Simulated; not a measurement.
# NaCl, PBE: a self-consistent calculation at fixed positions

Program: an electronic-structure code (development build), plane waves with its own PAW datasets. The cell is strained, with displaced atoms. It was generated, and needn't be a real material.

## Input

Lengths are in Å, energies in eV and positions fractional. Keys for the starting density, mixing and convergence are left out.

```yaml
crystal:
  lattice:
    - [-0.01299, 2.91399, 2.893879]
    - [2.90135, 0.001773, 2.879116]
    - [2.913822, 2.911698, -0.010699]
  atoms:
    - { symbol: Na, position: [0.996633, 0.107869, 0.002485] }
    - { symbol: Cl, position: [0.626548, 0.522699, 0.46938] }
kpoints:
  mp_grid: { grid: [5, 5, 5], shift: [0.5, 0.5, 0.5] }
magnetization:
  spin_polarized: false
scf:
  occupations: { method: fermi_dirac }
  lower_state_search: "off"
hamiltonian:
  pseudopotentials: { kind: paw }
  xc: pbe
basis:
  ecutwfc: 420
```

## Result

- Free energy: -2569.4484 eV per cell, -1284.7242 eV per atom (its zero depends on the PAW datasets)
- Energy extrapolated to zero smearing: -2569.4484 eV per cell
- Valence electrons: 16
- k-points at the start of the run: 63
- Spin: not polarised

Electrons near each atom are the smooth valence density's integral over a sphere (radii in Å: Na 1.40, Cl 1.28). The spheres may overlap, only waves up to 11 Å⁻¹ are summed, and the values aren't ionic charges.

| Atom | Electrons |
|---|---|
| Na 1 | 8.26 |
| Cl 2 | 6.24 |

Long-wave Fourier components of the smooth valence density, as its integral over the cell times exp(-iG·r), in electrons:

| h k l | d, Å | Re | Im |
|---|---|---|---|
| 1 0 0 | 3.367 | 4.06 | 3.14 |
| 0 0 1 | 3.364 | 2.87 | -0.91 |
| 1 1 1 | 3.347 | 2.40 | -1.52 |
| 0 1 0 | 3.344 | 1.32 | -3.78 |
| 0 1 1 | 2.914 | 8.45 | -4.03 |
| 1 0 1 | 2.912 | 9.37 | -1.89 |
| 1 1 0 | 2.892 | 7.18 | -6.71 |
| 1 0 -1 | 2.062 | 6.28 | -1.06 |
| 1 -1 0 | 2.060 | 5.37 | 2.59 |
| 1 1 2 | 2.060 | 5.49 | -4.25 |
| 2 1 1 | 2.053 | 4.37 | -4.79 |
| 0 1 -1 | 2.050 | 5.69 | -3.83 |
| 1 2 1 | 2.044 | 2.11 | -6.43 |
| 1 -1 -1 | 1.760 | 3.12 | 3.72 |

This state isn't known to be the ground state.
